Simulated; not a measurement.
# MoSe2, r2SCAN: a self-consistent calculation at fixed positions

Program: an electronic-structure code (development build), plane waves with its own PAW datasets. The cell is a known structure type with other elements put in, at an estimated volume. It was generated, and needn't be a real material.

## Input

Lengths are in Å, energies in eV and positions fractional. Keys for the starting density, mixing and convergence are left out.

```yaml
crystal:
  lattice:
    - [1.645544, 2.850165, 0.0]
    - [-1.645544, 2.850165, 0.0]
    - [-1.645544, 0.950052, 6.405123]
  atoms:
    - { symbol: Mo, position: [0.0, 0.0, 0.0] }
    - { symbol: Se, position: [0.25, 0.5, 0.75] }
    - { symbol: Se, position: [0.417, 0.166, 0.251] }
kpoints:
  mp_grid: { grid: [6, 7, 3], shift: [0.0, 0.0, 0.0] }
magnetization:
  spin_polarized: false
scf:
  occupations: { method: fermi_dirac }
  lower_state_search: "off"
hamiltonian:
  pseudopotentials: { kind: paw }
  xc: r2scan
basis:
  ecutwfc: 500
```

## Result

- Free energy: -15926.0095 eV per cell, -5308.6698 eV per atom (its zero depends on the PAW datasets)
- Energy extrapolated to zero smearing: -15926.0093 eV per cell
- Valence electrons: 46
- k-points at the start of the run: 64
- Spin: not polarised

Electrons near each atom are the smooth valence density's integral over a sphere (radii in Å: Mo 1.40, Se 1.40). The spheres may overlap, only waves up to 11 Å⁻¹ are summed, and the values aren't ionic charges.

| Atom | Electrons |
|---|---|
| Mo 1 | 12.93 |
| Se 2 | 15.30 |
| Se 3 | 15.29 |

Long-wave Fourier components of the smooth valence density, as its integral over the cell times exp(-iG·r), in electrons:

| h k l | d, Å | Re | Im |
|---|---|---|---|
| 0 0 1 | 6.405 | 12.0 | 0.00 |
| 0 0 2 | 3.203 | -14.4 | 0.14 |
| 1 0 0 | 2.819 | -1.85 | -15.7 |
| 0 1 1 | 2.819 | -1.85 | -15.7 |
| 1 1 0 | 2.819 | -1.86 | 15.7 |
| 0 1 0 | 2.732 | 1.86 | -8.83 |
| 1 0 -1 | 2.732 | 1.86 | -8.83 |
| 1 1 1 | 2.732 | 1.86 | 8.83 |
| 0 1 2 | 2.451 | 10.7 | 8.20 |
| 1 0 1 | 2.451 | 10.7 | 8.20 |
| 1 1 -1 | 2.451 | 10.7 | -8.20 |
| 0 1 -1 | 2.289 | 13.0 | 13.4 |
| 1 0 -2 | 2.289 | 13.0 | 13.4 |
| 1 1 2 | 2.289 | 13.0 | -13.4 |

This state isn't known to be the ground state.
